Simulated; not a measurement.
# B4Tl4Gd2, PBEsol: a self-consistent calculation at fixed positions

Program: an electronic-structure code (development build), plane waves with its own PAW datasets. The cell is a crystal's, with a point defect. It was generated, and needn't be a real material.

## Input

Lengths are in Å, energies in eV and positions fractional. Keys for the starting density, mixing and convergence are left out.

```yaml
crystal:
  lattice:
    - [0.377563, 8.423558, -0.114411]
    - [3.952904, 0.188782, -0.097649]
    - [2.196803, 2.274071, -5.330791]
  atoms:
    - { symbol: B, position: [0.208037, 0.435975, 0.212863] }
    - { symbol: B, position: [0.654525, 0.273801, 0.348768] }
    - { symbol: Tl, position: [0.357046, 0.545276, 0.754364] }
    - { symbol: B, position: [0.819009, 0.665652, 0.707974] }
    - { symbol: B, position: [0.349227, 0.288214, 0.516958] }
    - { symbol: Tl, position: [0.843772, 0.262017, 0.573826] }
    - { symbol: Tl, position: [0.107643, 0.85911, 0.42377] }
    - { symbol: Tl, position: [0.64899, 0.736052, 0.43342] }
    - { symbol: Gd, position: [0.987489, 0.042516, 0.970542] }
    - { symbol: Gd, position: [0.498633, 0.009629, 0.991216] }
kpoints:
  mp_grid: { grid: [3, 5, 4], shift: [0.0, 0.5, 0.5] }
magnetization:
  spin_polarized: false
scf:
  occupations: { method: fermi_dirac }
  lower_state_search: "off"
hamiltonian:
  pseudopotentials: { kind: paw }
  xc: pbesol
basis:
  ecutwfc: 420
```

## Result

- Free energy: -64221.9074 eV per cell, -6422.1907 eV per atom (its zero depends on the PAW datasets)
- Energy extrapolated to zero smearing: -64221.0462 eV per cell
- Valence electrons: 100
- k-points at the start of the run: 30
- Spin: not polarised

Electrons near each atom are the smooth valence density's integral over a sphere (radii in Å: B 1.15, Tl 1.40, Gd 1.40). The spheres may overlap, only waves up to 11 Å⁻¹ are summed, and the values aren't ionic charges.

| Atom | Electrons |
|---|---|
| B 1 | 2.54 |
| B 2 | 2.91 |
| Tl 3 | 11.89 |
| B 4 | 2.90 |
| B 5 | 2.46 |
| Tl 6 | 12.03 |
| Tl 7 | 11.70 |
| Tl 8 | 12.18 |
| Gd 9 | 15.88 |
| Gd 10 | 16.01 |

Long-wave Fourier components of the smooth valence density, as its integral over the cell times exp(-iG·r), in electrons:

| h k l | d, Å | Re | Im |
|---|---|---|---|
| 1 0 0 | 7.730 | 0.07 | 3.66 |
| 1 0 1 | 5.440 | -3.25 | -11.1 |
| 0 0 1 | 5.247 | -2.09 | 7.86 |
| 2 0 1 | 3.930 | 5.79 | 9.80 |
| 2 0 0 | 3.865 | 15.0 | 2.44 |
| 0 1 1 | 3.744 | 25.6 | -14.4 |
| 1 0 -1 | 3.719 | -5.95 | -5.71 |
| 1 1 1 | 3.675 | -8.67 | 13.0 |
| 0 1 0 | 3.631 | 16.5 | 2.15 |
| 1 -1 0 | 3.383 | 3.66 | 8.79 |
| 1 1 0 | 3.197 | 11.3 | -2.33 |
| 1 -1 -1 | 3.130 | 7.24 | 4.27 |
| 2 1 1 | 3.012 | 10.1 | -0.19 |
| 1 1 2 | 2.853 | -2.63 | -7.09 |

This state isn't known to be the ground state.
